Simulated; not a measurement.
# O6Bi2Be, a composed functional: a self-consistent calculation at fixed positions

Program: an electronic-structure code (development build), plane waves with its own PAW datasets. The cell is a known structure type with other elements put in, at an estimated volume. It was generated, and needn't be a real material.

## Input

Lengths are in Å, energies in eV and positions fractional. Keys for the starting density, mixing and convergence are left out.

```yaml
crystal:
  lattice:
    - [1.964458, 3.402538, 0.0]
    - [-1.964458, 3.402538, 0.0]
    - [0.0, 0.0, 9.615888]
  atoms:
    - { symbol: O, position: [0.6667, 0.6666, 0.66] }
    - { symbol: O, position: [0.3333, 0.3334, 0.34] }
    - { symbol: O, position: [0.6667, 0.6666, 0.94] }
    - { symbol: O, position: [0.3333, 0.3334, 0.06] }
    - { symbol: Bi, position: [0.6667, 0.6666, 0.357] }
    - { symbol: Bi, position: [0.3333, 0.3334, 0.643] }
    - { symbol: O, position: [0.0, 0.0, 0.21] }
    - { symbol: O, position: [0.0, 0.0, 0.79] }
    - { symbol: Be, position: [0.0, 0.0, 0.0] }
kpoints:
  mp_grid: { grid: [3, 3, 1], shift: [0, 0, 0] }
magnetization:
  spin_polarized: false
scf:
  occupations: { method: fermi_dirac }
hamiltonian:
  pseudopotentials: { kind: paw }
  xc:
    exchange: hjs_pbesol
    correlation: pbesol
    exx: { coeff: 0.172, omega: 0.212 }
basis:
  ecutwfc: 420
```

## Result

The hybrid ran on the mesh above. Its free energy and density were then corrected to a 5×5×2 mesh, by adding the change that a PBEsol run showed between the two meshes.

- Free energy: -27988.5675 eV per cell, -3109.8408 eV per atom (its zero depends on the PAW datasets)
- Valence electrons: 68
- k-points at the start of the run: 4
- Spin: not polarised

Electrons near each atom are the smooth valence density's integral over a sphere (radii in Å: O 0.95, Bi 1.40, Be 1.31). The spheres may overlap, only waves up to 11 Å⁻¹ are summed, and the values aren't ionic charges.

| Atom | Electrons |
|---|---|
| O 1 | 5.58 |
| O 2 | 5.58 |
| O 3 | 5.19 |
| O 4 | 5.19 |
| Bi 5 | 12.58 |
| Bi 6 | 12.58 |
| O 7 | 5.40 |
| O 8 | 5.40 |
| Be 9 | 1.27 |

Long-wave Fourier components of the smooth valence density, as its integral over the cell times exp(-iG·r), in electrons:

| h k l | d, Å | Re | Im |
|---|---|---|---|
| 0 0 1 | 9.616 | -7.89 | 0.00 |
| 0 0 2 | 4.808 | -10.4 | 0.00 |
| 0 1 0 | 3.402 | -8.31 | 0.00 |
| 1 0 0 | 3.402 | -8.30 | 0.00 |
| 1 1 0 | 3.402 | -8.30 | 0.00 |
| 0 1 1 | 3.208 | 7.83 | 0.00 |
| 0 1 -1 | 3.208 | 4.78 | 0.00 |
| 1 0 1 | 3.208 | 7.83 | 0.00 |
| 1 0 -1 | 3.208 | 4.78 | 0.00 |
| 1 1 1 | 3.208 | 4.78 | 0.00 |
| 1 1 -1 | 3.208 | 7.83 | 0.00 |
| 0 0 3 | 3.205 | 22.2 | 0.00 |
| 0 1 2 | 2.777 | -17.2 | 0.00 |
| 0 1 -2 | 2.777 | 3.50 | 0.00 |

This state isn't known to be the ground state.
